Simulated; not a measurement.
# Co2Cl4, PBE +U: a self-consistent calculation at fixed positions

Program: an electronic-structure code (development build), plane waves with its own PAW datasets. The cell matches entry 9014719 of the Crystallography Open Database, at 0.996 times its volume per atom.

## Input

Lengths are in Å, energies in eV and positions fractional. Keys for the starting density, mixing and convergence are left out.

```yaml
crystal:
  lattice:
    - [1.77391699, -1.02417869, 11.5558335]
    - [-1.77391699, 1.0241687, 5.77791675]
    - [1.77391699, 3.0725161, 0.0]
  atoms:
    - { symbol: Co, position: [0.0, 0.0, 0.0], spin: 3, spin_axis: [0.56108, -0.05119, -0.82618] }
    - { symbol: Co, position: [0.5, 0.0, 0.5], spin: 3, spin_axis: [0.14873, -0.05257, -0.98748] }
    - { symbol: Cl, position: [0.08913, 0.58914, 0.5] }
    - { symbol: Cl, position: [0.58913, 0.58914, 0.0] }
    - { symbol: Cl, position: [0.41087, 0.41086, 0.0] }
    - { symbol: Cl, position: [0.91087, 0.41086, 0.5] }
kpoints:
  mp_grid: { grid: [3, 6, 5], shift: [0.5, 0.0, 0.0] }
magnetization:
  noncollinear: true
  spin_orbit: false
scf:
  occupations: { method: cold, width: 0.0142 }
hamiltonian:
  pseudopotentials: { kind: paw }
  xc: pbe
  hubbard:
    projectors: all-electron-ortho-atomic
    sites: [{ species: Co, l: d, u_eff: 6.77 }]
basis:
  ecutwfc: 420
```

## Result

- Free energy: -14571.1774 eV per cell, -2428.5296 eV per atom (its zero depends on the PAW datasets)
- Energy extrapolated to zero smearing: -14571.1774 eV per cell
- Valence electrons: 62
- k-points at the start of the run: 46
- Spin: spinor wavefunctions
- Total spin moment of the cell: about (2.1, -0.3, -5.5) μB

Electrons near each atom are the smooth valence density's integral over a sphere (radii in Å: Co 1.39, Cl 1.28). The spheres may overlap, only waves up to 11 Å⁻¹ are summed, and the values aren't ionic charges. The spin moments are the program's own, under a smooth weight round each atom that overlaps its neighbours', so an atom can show some of a neighbour's spin and they needn't add up to the total.

| Atom | Electrons | Spin moment (x, y, z), μB |
|---|---|---|
| Co 1 | 16.09 | 1.44, -0.14, -2.19 |
| Co 2 | 16.09 | 0.43, -0.14, -2.59 |
| Cl 3 | 6.30 | 0.05, -0.01, -0.10 |
| Cl 4 | 6.30 | 0.03, -0.01, -0.10 |
| Cl 5 | 6.30 | 0.03, -0.01, -0.10 |
| Cl 6 | 6.30 | 0.05, -0.01, -0.10 |

Eigenvalues of the Hubbard occupation matrices (spin and orbital together):

- Co 1 3d: 0.02 0.11 0.11 1.00 1.00 1.00 1.00 1.00 1.00 1.00
- Co 2 3d: 0.02 0.11 0.11 1.00 1.00 1.00 1.00 1.00 1.00 1.00

Long-wave Fourier components of the smooth valence density, as its integral over the cell times exp(-iG·r), in electrons:

| h k l | d, Å | Re | Im |
|---|---|---|---|
| 2 1 0 | 5.778 | 33.1 | 0.00 |
| 1 0 -1 | 3.025 | 12.8 | 0.00 |
| 1 0 1 | 3.025 | 12.8 | 0.00 |
| 0 1 0 | 3.025 | 12.8 | 0.00 |
| 1 1 1 | 2.896 | 30.0 | 0.00 |
| 1 1 -1 | 2.896 | 30.0 | 0.00 |
| 2 0 0 | 2.896 | 30.0 | 0.00 |
| 4 2 0 | 2.889 | 11.5 | 0.00 |
| 3 1 -1 | 2.506 | 16.0 | 0.00 |
| 3 1 1 | 2.506 | 16.0 | 0.00 |
| 2 2 0 | 2.506 | 16.0 | 0.00 |
| 3 2 -1 | 2.299 | 29.3 | 0.00 |
| 4 1 0 | 2.299 | 29.3 | 0.00 |
| 3 2 1 | 2.299 | 29.3 | 0.00 |

This state isn't known to be the ground state.
